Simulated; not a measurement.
# Re2B4, r2SCAN with spin-orbit coupling: a self-consistent calculation at fixed positions

Program: an electronic-structure code (development build), plane waves with its own PAW datasets. The cell matches entry 2310090 of the Crystallography Open Database, at 1.039 times its volume per atom.

## Input

Lengths are in Å, energies in eV and positions fractional. Keys for the starting density, mixing and convergence are left out.

```yaml
crystal:
  lattice:
    - [1.468705, 2.543868, 0.0]
    - [-1.468705, 2.543868, 0.0]
    - [0.0, 0.0, 7.574466]
  atoms:
    - { symbol: Re, position: [0.3333, 0.3334, 0.25], spin: 2, spin_axis: [0.0, 0.0, 1.0] }
    - { symbol: Re, position: [0.6666, 0.6667, 0.75], spin: -2, spin_axis: [0.0, 0.0, 1.0] }
    - { symbol: B, position: [0.3333, 0.3334, 0.548] }
    - { symbol: B, position: [0.6666, 0.6667, 0.048] }
    - { symbol: B, position: [0.3333, 0.3334, 0.952] }
    - { symbol: B, position: [0.6667, 0.6667, 0.452] }
kpoints:
  mp_grid: { grid: [7, 7, 3], shift: [0.0, 0.0, 0.0] }
magnetization:
  noncollinear: true
  spin_orbit: true
scf:
  occupations: { method: fermi_dirac, width: 0.0198 }
hamiltonian:
  pseudopotentials: { kind: paw_fr }
  xc: r2scan
basis:
  ecutwfc: 500
```

## Result

- Free energy: -22341.4113 eV per cell, -3723.5686 eV per atom (its zero depends on the PAW datasets)
- Energy extrapolated to zero smearing: -22341.4082 eV per cell
- Valence electrons: 42
- k-points at the start of the run: 147
- Spin: spinor wavefunctions, with every site's spin moment under 0.01 μB

Electrons near each atom are the smooth valence density's integral over a sphere (radii in Å: Re 1.40, B 1.15). The spheres may overlap, only waves up to 11 Å⁻¹ are summed, and the values aren't ionic charges.

| Atom | Electrons |
|---|---|
| Re 1 | 14.08 |
| Re 2 | 14.08 |
| B 3 | 3.34 |
| B 4 | 3.34 |
| B 5 | 3.34 |
| B 6 | 3.34 |

Long-wave Fourier components of the smooth valence density, as its integral over the cell times exp(-iG·r), in electrons:

| h k l | d, Å | Re | Im |
|---|---|---|---|
| 0 0 2 | 3.787 | -14.2 | 0.00 |
| 0 1 0 | 2.544 | -8.79 | 0.00 |
| 1 0 0 | 2.544 | -8.79 | 0.00 |
| 1 1 0 | 2.544 | -8.79 | 0.00 |
| 0 1 1 | 2.412 | -9.84 | 0.00 |
| 0 1 -1 | 2.412 | 9.84 | 0.00 |
| 1 0 1 | 2.412 | -9.84 | 0.00 |
| 1 0 -1 | 2.412 | 9.84 | 0.00 |
| 1 1 1 | 2.412 | 9.84 | 0.00 |
| 1 1 -1 | 2.412 | -9.84 | 0.00 |
| 0 1 2 | 2.112 | 3.95 | 0.00 |
| 0 1 -2 | 2.112 | 3.95 | 0.00 |
| 1 0 2 | 2.112 | 3.95 | 0.00 |
| 1 0 -2 | 2.112 | 3.95 | 0.00 |

This state isn't known to be the ground state.
